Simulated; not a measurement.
# Ba2Ti2O6, PBE +U: a self-consistent calculation at fixed positions

Program: an electronic-structure code (development build), plane waves with its own PAW datasets. The cell matches entry 9016084 of the Crystallography Open Database, at 1.048 times its volume per atom.

## Input

Lengths are in Å, energies in eV and positions fractional. Keys for the starting density, mixing and convergence are left out.

```yaml
crystal:
  lattice:
    - [-4.04731035, -2.88206165, 2.89095048]
    - [-4.04731035, 2.88206165, -2.89095048]
    - [0.0, 2.88206165, 2.89095048]
  atoms:
    - { symbol: Ba, position: [0.0, 0.0, 0.0] }
    - { symbol: Ba, position: [0.5, 0.5, 0.0] }
    - { symbol: Ti, position: [0.00395, 0.49605, 0.5079] }
    - { symbol: Ti, position: [0.50395, 0.99605, 0.5079] }
    - { symbol: O, position: [0.24605, 0.75395, 0.4921] }
    - { symbol: O, position: [0.74605, 0.25395, 0.4921] }
    - { symbol: O, position: [0.246855, 0.253145, 0.50251] }
    - { symbol: O, position: [0.746855, 0.753145, 0.50251] }
    - { symbol: O, position: [0.001255, 0.498745, 0.99371] }
    - { symbol: O, position: [0.501255, 0.998745, 0.99371] }
kpoints:
  mp_grid: { grid: [3, 3, 5], shift: [0.5, 0.5, 0.0] }
magnetization:
  spin_polarized: false
scf:
  occupations: { method: fermi_dirac }
hamiltonian:
  pseudopotentials: { kind: paw }
  xc: pbe
  hubbard:
    projectors: all-electron-ortho-atomic
    sites: [{ species: Ti, l: d, u_eff: 6.05 }]
basis:
  ecutwfc: 420
```

## Result

- Free energy: -20308.8068 eV per cell, -2030.8807 eV per atom (its zero depends on the PAW datasets)
- Energy extrapolated to zero smearing: -20308.8068 eV per cell
- Valence electrons: 80
- k-points at the start of the run: 16
- Spin: not polarised

Electrons near each atom are the smooth valence density's integral over a sphere (radii in Å: Ba 1.40, Ti 1.40, O 0.95). The spheres may overlap, only waves up to 11 Å⁻¹ are summed, and the values aren't ionic charges.

| Atom | Electrons |
|---|---|
| Ba 1 | 7.42 |
| Ba 2 | 7.42 |
| Ti 3 | 11.30 |
| Ti 4 | 11.30 |
| O 5 | 5.71 |
| O 6 | 5.71 |
| O 7 | 5.71 |
| O 8 | 5.71 |
| O 9 | 5.71 |
| O 10 | 5.71 |

Eigenvalues of the Hubbard occupation matrices (for one spin):

- Ti 3 3d: 0.15 0.15 0.16 0.28 0.29
- Ti 4 3d: 0.15 0.15 0.16 0.28 0.29

Long-wave Fourier components of the smooth valence density, as its integral over the cell times exp(-iG·r), in electrons:

| h k l | d, Å | Re | Im |
|---|---|---|---|
| 0 0 1 | 4.082 | -16.8 | 0.93 |
| 1 -1 0 | 4.082 | -16.8 | 0.93 |
| 1 1 0 | 4.047 | -16.9 | 0.00 |
| 1 -1 1 | 2.891 | 11.1 | -0.95 |
| 1 -1 -1 | 2.882 | 11.1 | 0.00 |
| 0 2 0 | 2.874 | 11.1 | 1.63 |
| 1 1 1 | 2.874 | 11.1 | -1.63 |
| 1 1 -1 | 2.874 | 11.1 | 1.63 |
| 2 0 0 | 2.874 | 11.1 | -1.63 |
| 0 2 -1 | 2.353 | 14.7 | -2.26 |
| 2 0 1 | 2.353 | 14.7 | 2.26 |
| 0 2 1 | 2.348 | 14.6 | 0.00 |
| 2 0 -1 | 2.348 | 14.6 | 0.00 |
| 0 0 2 | 2.041 | 30.5 | -0.02 |

This state isn't known to be the ground state.
